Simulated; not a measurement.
# Cs4Sn2As4, r2SCAN: a self-consistent calculation at fixed positions

Program: an electronic-structure code (development build), plane waves with its own PAW datasets. The cell is a slab in vacuum. It was generated, and needn't be a real material.

## Input

Lengths are in Å, energies in eV and positions fractional. Keys for the starting density, mixing and convergence are left out.

```yaml
crystal:
  lattice:
    - [14.967997, 0.0, 0.0]
    - [0.202686, 7.045636, 0.0]
    - [0.0, 0.0, 19.80427534]
  atoms:
    - { symbol: Cs, position: [0.092404, 0.785149, 0.55984405] }
    - { symbol: Cs, position: [0.388599, 0.747892, 0.42920025] }
    - { symbol: Cs, position: [0.104321, 0.250489, 0.43653851] }
    - { symbol: Cs, position: [0.386328, 0.27803, 0.5594297] }
    - { symbol: Sn, position: [0.748012, 0.500992, 0.50569847] }
    - { symbol: Sn, position: [0.742538, 0.009346, 0.50875615] }
    - { symbol: As, position: [0.838886, 0.758637, 0.57079975] }
    - { symbol: As, position: [0.653044, 0.776914, 0.43268406] }
    - { symbol: As, position: [0.846269, 0.28885, 0.43270591] }
    - { symbol: As, position: [0.643694, 0.255222, 0.5628908] }
kpoints:
  mp_grid: { grid: [2, 3, 1], shift: [0.5, 0.5, 0.0] }
magnetization:
  spin_polarized: false
scf:
  occupations: { method: fermi_dirac }
  lower_state_search: "off"
hamiltonian:
  pseudopotentials: { kind: paw }
  xc: r2scan
efield:
  axis: 3
  dipole_correction: true
basis:
  ecutwfc: 500
```

## Result

- Free energy: -54277.0208 eV per cell, -5427.7021 eV per atom (its zero depends on the PAW datasets)
- Energy extrapolated to zero smearing: -54276.8457 eV per cell
- Valence electrons: 124
- k-points at the start of the run: 3
- Spin: not polarised

Electrons near each atom are the smooth valence density's integral over a sphere (radii in Å: Cs 1.40, Sn 1.40, As 1.40). The spheres may overlap, only waves up to 11 Å⁻¹ are summed, and the values aren't ionic charges.

| Atom | Electrons |
|---|---|
| Cs 1 | 6.66 |
| Cs 2 | 6.66 |
| Cs 3 | 6.66 |
| Cs 4 | 6.66 |
| Sn 5 | 12.27 |
| Sn 6 | 12.28 |
| As 7 | 13.97 |
| As 8 | 13.88 |
| As 9 | 13.89 |
| As 10 | 14.02 |

Long-wave Fourier components of the smooth valence density, as its integral over the cell times exp(-iG·r), in electrons:

| h k l | d, Å | Re | Im |
|---|---|---|---|
| 0 0 1 | 19.804 | -114 | 0.41 |
| 1 0 0 | 14.962 | -1.28 | 55.6 |
| 1 0 1 | 11.938 | -0.42 | -52.1 |
| 1 0 -1 | 11.938 | 2.98 | -52.5 |
| 0 0 2 | 9.902 | 86.7 | -1.17 |
| 1 0 2 | 8.258 | 1.72 | 43.0 |
| 1 0 -2 | 8.258 | -4.27 | 43.4 |
| 2 0 0 | 7.481 | -37.7 | -1.93 |
| 0 1 0 | 7.046 | -0.56 | -0.48 |
| 2 0 1 | 6.998 | 36.0 | 1.43 |
| 2 0 -1 | 6.998 | 35.9 | 3.05 |
| 0 1 1 | 6.638 | 0.30 | 1.86 |
| 0 1 -1 | 6.638 | 0.74 | -0.05 |
| 0 0 3 | 6.601 | -50.9 | 2.40 |

This state isn't known to be the ground state.
